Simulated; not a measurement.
# Sr3Sb4Li4, PBE: a self-consistent calculation at fixed positions

Program: an electronic-structure code (development build), plane waves with its own PAW datasets. The cell is strained, with displaced atoms. It was generated, and needn't be a real material.

## Input

Lengths are in Å, energies in eV and positions fractional. Keys for the starting density, mixing and convergence are left out.

```yaml
crystal:
  lattice:
    - [-0.022297, 4.982504, -0.001039]
    - [0.032916, -0.001597, 7.573768]
    - [8.085959, 2.455864, -3.752644]
  atoms:
    - { symbol: Sr, position: [0.496174, 0.995846, 0.999707] }
    - { symbol: Sb, position: [0.000102, 0.307925, 0.995431] }
    - { symbol: Sb, position: [0.995996, 0.687786, 0.999712] }
    - { symbol: Sb, position: [0.301813, 0.208541, 0.421563] }
    - { symbol: Sb, position: [0.71348, 0.791796, 0.57938] }
    - { symbol: Sr, position: [0.373309, 0.637991, 0.265365] }
    - { symbol: Sr, position: [0.627441, 0.376253, 0.746856] }
    - { symbol: Li, position: [0.827724, 0.367697, 0.360528] }
    - { symbol: Li, position: [0.191777, 0.00221, 0.637689] }
    - { symbol: Li, position: [0.821856, 0.98706, 0.359727] }
    - { symbol: Li, position: [0.182049, 0.63849, 0.640188] }
kpoints:
  mp_grid: { grid: [4, 3, 3], shift: [0.0, 0.5, 0.0] }
magnetization:
  spin_polarized: false
scf:
  occupations: { method: fermi_dirac }
  lower_state_search: "off"
hamiltonian:
  pseudopotentials: { kind: paw }
  xc: pbe
basis:
  ecutwfc: 420
```

## Result

- Free energy: -37398.8881 eV per cell, -3399.8989 eV per atom (its zero depends on the PAW datasets)
- Energy extrapolated to zero smearing: -37398.8609 eV per cell
- Valence electrons: 102
- k-points at the start of the run: 19
- Spin: not polarised

Electrons near each atom are the smooth valence density's integral over a sphere (radii in Å: Sr 1.40, Sb 1.40, Li 1.40). The spheres may overlap, only waves up to 11 Å⁻¹ are summed, and the values aren't ionic charges.

| Atom | Electrons |
|---|---|
| Sr 1 | 8.00 |
| Sb 2 | 13.15 |
| Sb 3 | 13.16 |
| Sb 4 | 13.15 |
| Sb 5 | 13.17 |
| Sr 6 | 7.98 |
| Sr 7 | 7.98 |
| Li 8 | 2.58 |
| Li 9 | 2.62 |
| Li 10 | 2.60 |
| Li 11 | 2.60 |

Long-wave Fourier components of the smooth valence density, as its integral over the cell times exp(-iG·r), in electrons:

| h k l | d, Å | Re | Im |
|---|---|---|---|
| 0 0 1 | 8.113 | 3.93 | 0.53 |
| 0 1 0 | 6.886 | -4.09 | 0.80 |
| 0 1 -1 | 6.840 | -5.43 | 0.13 |
| 1 0 0 | 4.775 | 4.59 | 0.33 |
| 1 0 1 | 4.751 | 6.39 | 0.99 |
| 0 1 1 | 4.420 | -10.9 | -0.94 |
| 0 1 -2 | 4.384 | -11.3 | 0.58 |
| 1 -1 1 | 4.163 | -20.9 | 0.91 |
| 1 1 0 | 4.162 | -21.6 | -0.12 |
| 0 0 2 | 4.056 | 26.4 | 1.55 |
| 0 2 -1 | 3.787 | 17.4 | -0.53 |
| 1 -1 0 | 3.722 | 2.08 | -0.96 |
| 1 1 -1 | 3.707 | 1.99 | -1.23 |
| 1 1 1 | 3.699 | 2.34 | -1.29 |

This state isn't known to be the ground state.
